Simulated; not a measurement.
# Tm2C4Cu2, a composed functional: a self-consistent calculation at fixed positions

Program: an electronic-structure code (development build), plane waves with its own PAW datasets. The cell is disordered. It was generated, and needn't be a real material.

## Input

Lengths are in Å, energies in eV and positions fractional. Keys for the starting density, mixing and convergence are left out.

```yaml
crystal:
  lattice:
    - [4.8426, -0.170338, 0.427771]
    - [-0.479427, 4.678658, 0.348398]
    - [0.501242, 0.193931, 4.784856]
  atoms:
    - { symbol: Tm, position: [0.114235, 0.509183, 0.607156] }
    - { symbol: Tm, position: [0.28091, 0.990369, 0.967054] }
    - { symbol: C, position: [0.608277, 0.31724, 0.496877] }
    - { symbol: C, position: [0.953233, 0.25363, 0.242839] }
    - { symbol: C, position: [0.753305, 0.216039, 0.983224] }
    - { symbol: C, position: [0.335169, 0.491892, 0.111012] }
    - { symbol: Cu, position: [0.801444, 0.964403, 0.615924] }
    - { symbol: Cu, position: [0.690809, 0.74981, 0.204059] }
kpoints:
  mp_grid: { grid: [4, 4, 4], shift: [0.0, 0.5, 0.0] }
magnetization:
  spin_polarized: false
scf:
  occupations: { method: cold, width: 0.0208 }
  lower_state_search: "off"
hamiltonian:
  pseudopotentials: { kind: paw }
  xc:
    exchange: { pbe: { weight: 1.0, kappa: 0.505, mu: 0.2741 } }
    correlation: pbe
basis:
  ecutwfc: 420
```

## Result

- Free energy: -40200.6136 eV per cell, -5025.0767 eV per atom (its zero depends on the PAW datasets)
- Energy extrapolated to zero smearing: -40200.6140 eV per cell
- Valence electrons: 100
- k-points at the start of the run: 32
- Spin: not polarised

Electrons near each atom are the smooth valence density's integral over a sphere (radii in Å: Tm 1.40, C 1.06, Cu 1.40). The spheres may overlap, only waves up to 11 Å⁻¹ are summed, and the values aren't ionic charges.

| Atom | Electrons |
|---|---|
| Tm 1 | 21.11 |
| Tm 2 | 21.14 |
| C 3 | 3.36 |
| C 4 | 3.65 |
| C 5 | 3.57 |
| C 6 | 3.47 |
| Cu 7 | 18.88 |
| Cu 8 | 18.63 |

Long-wave Fourier components of the smooth valence density, as its integral over the cell times exp(-iG·r), in electrons:

| h k l | d, Å | Re | Im |
|---|---|---|---|
| 1 0 0 | 4.720 | 8.90 | 3.51 |
| 0 0 1 | 4.687 | -1.34 | 6.06 |
| 0 1 0 | 4.636 | 12.4 | 13.4 |
| 1 0 1 | 3.732 | -4.15 | -0.94 |
| 1 -1 0 | 3.593 | 2.10 | 15.7 |
| 0 1 1 | 3.535 | 27.9 | 6.44 |
| 0 1 -1 | 3.100 | 8.09 | -2.82 |
| 1 1 0 | 3.081 | -19.7 | 6.08 |
| 1 0 -1 | 3.029 | -28.9 | -27.8 |
| 1 -1 1 | 2.931 | 0.48 | -42.3 |
| 1 1 1 | 2.884 | -16.0 | -29.2 |
| 1 -1 -1 | 2.778 | 5.91 | -8.82 |
| 2 0 0 | 2.360 | -30.7 | -8.29 |
| 1 1 -1 | 2.347 | 18.9 | -35.6 |

This state isn't known to be the ground state.
